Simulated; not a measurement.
# MoB3, r2SCAN with spin-orbit coupling: a self-consistent calculation at fixed positions

Program: an electronic-structure code (development build), plane waves with its own PAW datasets. The cell is a known structure type with other elements put in, then strained and with its atoms displaced. It was generated, and needn't be a real material.

## Input

Lengths are in Å, energies in eV and positions fractional. Keys for the starting density, mixing and convergence are left out.

```yaml
crystal:
  lattice:
    - [0.013007, 2.886995, 0.041738]
    - [3.041767, 0.013007, 0.000994]
    - [1.526248, 1.40215, -3.346907]
  atoms:
    - { symbol: Mo, position: [0.992212, 0.003199, 0.011559], spin: 2, spin_axis: [0.3877, 0.35618, -0.85019] }
    - { symbol: B, position: [0.743508, 0.244736, 0.489034] }
    - { symbol: B, position: [0.259347, 0.746267, 0.498259] }
    - { symbol: B, position: [0.487302, 0.529994, 0.998669] }
kpoints:
  mp_grid: { grid: [7, 6, 5], shift: [0.5, 0.0, 0.5] }
magnetization:
  noncollinear: true
  spin_orbit: true
scf:
  occupations: { method: fermi_dirac }
hamiltonian:
  pseudopotentials: { kind: paw_fr }
  xc: r2scan
basis:
  ecutwfc: 500
```

## Result

- Free energy: -5428.6809 eV per cell, -1357.1702 eV per atom (its zero depends on the PAW datasets)
- Energy extrapolated to zero smearing: -5428.6594 eV per cell
- Valence electrons: 23
- k-points at the start of the run: 210
- Spin: spinor wavefunctions, with every site's spin moment under 0.01 μB

Electrons near each atom are the smooth valence density's integral over a sphere (radii in Å: Mo 1.40, B 1.15). The spheres may overlap, only waves up to 11 Å⁻¹ are summed, and the values aren't ionic charges.

| Atom | Electrons |
|---|---|
| Mo 1 | 14.14 |
| B 2 | 3.22 |
| B 3 | 3.23 |
| B 4 | 3.46 |

Long-wave Fourier components of the smooth valence density, as the integral over the cell of the density times exp(-iG·r), in electrons:

| h k l | d, Å | Re | Im |
|---|---|---|---|
| 0 0 1 | 3.367 | 7.10 | -0.77 |
| 0 1 0 | 2.772 | 6.02 | 0.10 |
| 0 1 1 | 2.772 | 5.89 | -0.46 |
| 1 0 0 | 2.681 | 5.65 | 0.25 |
| 1 0 1 | 2.626 | 5.81 | -0.26 |
| 1 1 1 | 2.103 | 4.20 | -0.35 |
| 1 -1 0 | 2.084 | 4.10 | 0.54 |
| 0 1 -1 | 1.807 | 3.14 | 0.27 |
| 0 1 2 | 1.806 | 3.12 | -0.48 |
| 1 1 0 | 1.801 | 4.38 | 0.07 |
| 1 0 -1 | 1.797 | 3.11 | 0.39 |
| 1 -1 -1 | 1.789 | 4.22 | 0.50 |
| 1 1 2 | 1.767 | 4.07 | -0.34 |
| 1 -1 1 | 1.756 | 4.00 | 0.08 |

This state isn't known to be the ground state.
